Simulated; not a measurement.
# Ta2Se4Pb2Br, RPBE: a self-consistent calculation at fixed positions

Program: an electronic-structure code (development build), plane waves with its own PAW datasets. The cell is a crystal's, with a point defect. It was generated, and needn't be a real material.

## Input

Lengths are in Å, energies in eV and positions fractional. Keys for the starting density, mixing and convergence are left out.

```yaml
crystal:
  lattice:
    - [5.361242, 2.989023, -0.172378]
    - [-1.846206, 3.091431, 0.147357]
    - [3.169202, 0.160404, 9.442675]
  atoms:
    - { symbol: Ta, position: [0.413297, 0.284718, 0.505277] }
    - { symbol: Ta, position: [0.918839, 0.797761, 0.516263] }
    - { symbol: Se, position: [0.334184, 0.686989, 0.33568] }
    - { symbol: Se, position: [0.798072, 0.155113, 0.329513] }
    - { symbol: Se, position: [0.167106, 0.832404, 0.645688] }
    - { symbol: Se, position: [0.660665, 0.354365, 0.700182] }
    - { symbol: Pb, position: [0.00588, 0.019042, 0.033682] }
    - { symbol: Pb, position: [0.484018, 0.498689, 0.978021] }
    - { symbol: Br, position: [0.39897, 0.895429, 0.825863] }
kpoints:
  mp_grid: { grid: [3, 5, 2], shift: [0.5, 0.5, 0.5] }
magnetization:
  spin_polarized: false
scf:
  occupations: { method: fermi_dirac }
  lower_state_search: "off"
hamiltonian:
  pseudopotentials: { kind: paw }
  xc: rpbe
basis:
  ecutwfc: 420
```

## Result

- Free energy: -68420.0123 eV per cell, -7602.2236 eV per atom (its zero depends on the PAW datasets)
- Energy extrapolated to zero smearing: -68419.9482 eV per cell
- Valence electrons: 125
- k-points at the start of the run: 15
- Spin: not polarised

Electrons near each atom are the smooth valence density's integral over a sphere (radii in Å: Ta 1.40, Se 1.40, Pb 1.40, Br 1.40). The spheres may overlap, only waves up to 11 Å⁻¹ are summed, and the values aren't ionic charges.

| Atom | Electrons |
|---|---|
| Ta 1 | 11.27 |
| Ta 2 | 11.24 |
| Se 3 | 15.18 |
| Se 4 | 15.12 |
| Se 5 | 15.68 |
| Se 6 | 15.36 |
| Pb 7 | 11.96 |
| Pb 8 | 12.24 |
| Br 9 | 6.70 |

Long-wave Fourier components of the smooth valence density, as its integral over the cell times exp(-iG·r), in electrons:

| h k l | d, Å | Re | Im |
|---|---|---|---|
| 0 0 1 | 9.567 | -24.8 | 6.41 |
| 1 0 0 | 5.931 | -7.61 | -4.18 |
| 1 0 1 | 5.746 | -0.31 | -5.42 |
| 0 0 2 | 4.784 | 7.85 | 2.21 |
| 1 0 -1 | 4.545 | -4.15 | 6.52 |
| 1 0 2 | 4.304 | 4.49 | -23.1 |
| 0 1 0 | 3.582 | 4.10 | 3.09 |
| 0 1 -1 | 3.478 | -0.70 | 0.17 |
| 1 0 -2 | 3.329 | 7.86 | 6.08 |
| 0 1 1 | 3.243 | -2.70 | -8.31 |
| 0 0 3 | 3.189 | 39.2 | -1.06 |
| 1 0 3 | 3.170 | 7.30 | 0.93 |
| 1 -1 1 | 3.134 | 49.3 | 12.5 |
| 1 -1 0 | 3.069 | -1.23 | -10.5 |

This state isn't known to be the ground state.
